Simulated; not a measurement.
# Na6S8Sb2, r2SCAN: a self-consistent calculation at fixed positions

Program: an electronic-structure code (development build), plane waves with its own PAW datasets. The cell is a known structure type with other elements put in, at an estimated volume, with no exact symmetry. It was generated, and needn't be a real material.

## Input

Lengths are in Å, energies in eV and positions fractional. Keys for the starting density, mixing and convergence are left out.

```yaml
crystal:
  lattice:
    - [7.45515726, -0.11019154, 0.0295601]
    - [-0.11019154, 6.86705533, 0.12024199]
    - [0.03007239, 0.12232761, 7.52655528]
  atoms:
    - { symbol: Na, position: [0.009104, 0.50207, 0.066736] }
    - { symbol: Na, position: [0.498104, 0.047053, 0.952392] }
    - { symbol: Na, position: [0.484299, 0.007964, 0.488511] }
    - { symbol: Na, position: [0.012724, 0.523289, 0.550186] }
    - { symbol: Na, position: [0.036319, 0.051745, 0.500031] }
    - { symbol: Na, position: [0.519254, 0.473488, 0.996526] }
    - { symbol: S, position: [0.186588, 0.179938, 0.188974] }
    - { symbol: S, position: [0.134178, 0.785115, 0.820411] }
    - { symbol: S, position: [0.787514, 0.807497, 0.210474] }
    - { symbol: S, position: [0.852869, 0.228474, 0.800074] }
    - { symbol: S, position: [0.724939, 0.294295, 0.354145] }
    - { symbol: S, position: [0.687325, 0.664422, 0.703777] }
    - { symbol: S, position: [0.288834, 0.650815, 0.311362] }
    - { symbol: S, position: [0.361309, 0.303841, 0.710138] }
    - { symbol: Sb, position: [0.950051, 0.032644, 0.000114] }
    - { symbol: Sb, position: [0.514567, 0.497132, 0.504303] }
kpoints:
  mp_grid: { grid: [3, 3, 3], shift: [0.0, 0.5, 0.0] }
magnetization:
  spin_polarized: false
scf:
  occupations: { method: fermi_dirac, width: 0.0454 }
  lower_state_search: "off"
hamiltonian:
  pseudopotentials: { kind: paw }
  xc: r2scan
basis:
  ecutwfc: 500
```

## Result

- Free energy: -29188.8025 eV per cell, -1824.3002 eV per atom (its zero depends on the PAW datasets)
- Energy extrapolated to zero smearing: -29188.8025 eV per cell
- Valence electrons: 132
- k-points at the start of the run: 14
- Spin: not polarised

Electrons near each atom are the smooth valence density's integral over a sphere (radii in Å: Na 1.40, S 1.32, Sb 1.40). The spheres may overlap, only waves up to 11 Å⁻¹ are summed, and the values aren't ionic charges.

| Atom | Electrons |
|---|---|
| Na 1 | 8.28 |
| Na 2 | 8.18 |
| Na 3 | 8.21 |
| Na 4 | 8.24 |
| Na 5 | 8.21 |
| Na 6 | 8.20 |
| S 7 | 5.28 |
| S 8 | 5.21 |
| S 9 | 5.21 |
| S 10 | 5.51 |
| S 11 | 5.29 |
| S 12 | 5.36 |
| S 13 | 5.23 |
| S 14 | 5.44 |
| Sb 15 | 13.26 |
| Sb 16 | 13.28 |

Long-wave Fourier components of the smooth valence density, as the integral over the cell of the density times exp(-iG·r), in electrons:

| h k l | d, Å | Re | Im |
|---|---|---|---|
| 0 0 1 | 7.523 | -1.51 | 2.50 |
| 1 0 0 | 7.452 | 1.80 | 3.75 |
| 0 1 0 | 6.862 | -3.87 | -9.39 |
| 1 0 1 | 5.318 | 12.3 | 0.51 |
| 1 0 -1 | 5.271 | 14.7 | 7.11 |
| 0 1 1 | 5.158 | 14.0 | -2.75 |
| 1 -1 0 | 5.128 | 11.7 | -1.45 |
| 0 1 -1 | 4.986 | 11.2 | -2.22 |
| 1 1 0 | 4.972 | 12.2 | 1.38 |
| 1 -1 -1 | 4.276 | -4.24 | 3.44 |
| 1 1 1 | 4.207 | -0.88 | 7.88 |
| 1 -1 1 | 4.199 | 6.06 | 3.45 |
| 1 1 -1 | 4.091 | 0.70 | 5.72 |
| 0 0 2 | 3.761 | 37.6 | -1.84 |

This state isn't known to be the ground state.
